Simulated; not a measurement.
# RbF3V, PBE0: a self-consistent calculation at fixed positions

Program: an electronic-structure code (development build), plane waves with its own PAW datasets. The cell matches entry 4344528 of the Crystallography Open Database, at 0.977 times its volume per atom.

## Input

Lengths are in Å, energies in eV and positions fractional. Keys for the starting density, mixing and convergence are left out.

```yaml
crystal:
  lattice:
    - [4.150076, 0.0, 0.0]
    - [0.0, 4.150076, 0.0]
    - [0.0, 0.0, 4.150076]
  atoms:
    - { symbol: Rb, position: [0.0, 0.0, 0.0], spin: 0.0 }
    - { symbol: F, position: [0.5, 0.5, 0.0], spin: 0.0 }
    - { symbol: F, position: [0.0, 0.5, 0.5], spin: 0.0 }
    - { symbol: F, position: [0.5, 0.0, 0.5], spin: 0.0 }
    - { symbol: V, position: [0.5, 0.5, 0.5], spin: 2.0 }
kpoints:
  mp_grid: { grid: [4, 4, 4], shift: [0, 0, 0] }
magnetization:
  spin_polarized: true
scf:
  occupations: { method: fermi_dirac }
hamiltonian:
  pseudopotentials: { kind: paw }
  xc: pbe0
basis:
  ecutwfc: 420
```

## Result

- Free energy: -8612.4740 eV per cell, -1722.4948 eV per atom (its zero depends on the PAW datasets)
- Energy extrapolated to zero smearing: -8612.4740 eV per cell
- Valence electrons: 43
- k-points at the start of the run: 10
- Spin: collinear
- Total spin moment of the cell: about 3.0 μB

Electrons near each atom are the smooth valence density's integral over a sphere (radii in Å: Rb 1.40, F 0.96, V 1.40). The spheres may overlap, only waves up to 11 Å⁻¹ are summed, and the values aren't ionic charges. The spin moments are the program's own, from other spheres that don't overlap.

| Atom | Electrons | Spin moment, μB |
|---|---|---|
| Rb 1 | 7.49 | 0.00 |
| F 2 | 6.78 | 0.03 |
| F 3 | 6.78 | 0.03 |
| F 4 | 6.78 | 0.03 |
| V 5 | 12.29 | 2.27 |

Long-wave Fourier components of the smooth valence density, as its integral over the cell times exp(-iG·r), in electrons:

| h k l | d, Å | Re | Im |
|---|---|---|---|
| 0 0 1 | 4.150 | -10.5 | 0.00 |
| 0 1 0 | 4.150 | -10.5 | 0.00 |
| 1 0 0 | 4.150 | -10.5 | 0.00 |
| 0 1 1 | 2.934 | 6.83 | 0.00 |
| 0 1 -1 | 2.934 | 6.83 | 0.00 |
| 1 0 1 | 2.934 | 6.83 | 0.00 |
| 1 0 -1 | 2.934 | 6.83 | 0.00 |
| 1 1 0 | 2.934 | 6.83 | 0.00 |
| 1 -1 0 | 2.934 | 6.83 | 0.00 |
| 1 1 1 | 2.396 | 10.1 | 0.00 |
| 1 1 -1 | 2.396 | 10.1 | 0.00 |
| 1 -1 1 | 2.396 | 10.1 | 0.00 |
| 1 -1 -1 | 2.396 | 10.1 | 0.00 |
| 0 0 2 | 2.075 | 20.7 | 0.00 |

This state isn't known to be the ground state. A hybrid can settle in a wrong state on a partly filled d or f shell, so these values are doubtful.
